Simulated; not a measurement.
# Al4Ag4, PBE: a self-consistent calculation at fixed positions

Program: an electronic-structure code (development build), plane waves with its own PAW datasets. The cell is strained, with displaced atoms. It was generated, and needn't be a real material.

## Input

Lengths are in Å, energies in eV and positions fractional. Keys for the starting density, mixing and convergence are left out.

```yaml
crystal:
  lattice:
    - [4.35434, 2.497591, 0.028345]
    - [-1.484529, 2.55489, 0.00225]
    - [1.490741, 0.863043, 8.798353]
  atoms:
    - { symbol: Al, position: [0.109475, 0.497743, 0.109443] }
    - { symbol: Al, position: [0.655193, 0.941942, 0.130687] }
    - { symbol: Al, position: [0.378797, 0.044569, 0.860046] }
    - { symbol: Al, position: [0.881078, 0.466982, 0.856975] }
    - { symbol: Ag, position: [0.137928, 0.972552, 0.619732] }
    - { symbol: Ag, position: [0.611673, 0.572252, 0.635254] }
    - { symbol: Ag, position: [0.415836, 0.533316, 0.357757] }
    - { symbol: Ag, position: [0.874329, 0.074642, 0.397622] }
kpoints:
  mp_grid: { grid: [4, 6, 2], shift: [0.0, 0.0, 0.5] }
magnetization:
  spin_polarized: false
scf:
  occupations: { method: fermi_dirac }
  lower_state_search: "off"
hamiltonian:
  pseudopotentials: { kind: paw }
  xc: pbe
basis:
  ecutwfc: 420
```

## Result

- Free energy: -32511.7340 eV per cell, -4063.9667 eV per atom (its zero depends on the PAW datasets)
- Energy extrapolated to zero smearing: -32511.6865 eV per cell
- Valence electrons: 88
- k-points at the start of the run: 24
- Spin: not polarised

Electrons near each atom are the smooth valence density's integral over a sphere (radii in Å: Al 1.40, Ag 1.40). The spheres may overlap, only waves up to 11 Å⁻¹ are summed, and the values aren't ionic charges.

| Atom | Electrons |
|---|---|
| Al 1 | 2.09 |
| Al 2 | 2.18 |
| Al 3 | 2.22 |
| Al 4 | 2.16 |
| Ag 5 | 18.27 |
| Ag 6 | 18.33 |
| Ag 7 | 18.22 |
| Ag 8 | 18.21 |

Long-wave Fourier components of the smooth valence density, as its integral over the cell times exp(-iG·r), in electrons:

| h k l | d, Å | Re | Im |
|---|---|---|---|
| 0 0 1 | 8.789 | -44.0 | 1.45 |
| 1 0 0 | 4.921 | -4.07 | 1.74 |
| 1 0 1 | 4.709 | 1.89 | -0.06 |
| 0 0 2 | 4.394 | -0.31 | -0.82 |
| 1 0 -1 | 3.972 | -0.90 | -3.44 |
| 1 0 2 | 3.656 | 3.48 | 1.30 |
| 1 0 -2 | 2.997 | 10.5 | 2.93 |
| 0 1 0 | 2.955 | -0.02 | 4.50 |
| 0 0 3 | 2.929 | 32.4 | -0.89 |
| 0 1 1 | 2.802 | -9.21 | 0.44 |
| 0 1 -1 | 2.799 | 3.61 | -4.88 |
| 1 0 3 | 2.769 | -0.86 | -4.45 |
| 1 -1 0 | 2.540 | 27.4 | 5.70 |
| 1 1 0 | 2.527 | 33.1 | -10.1 |

This state isn't known to be the ground state.
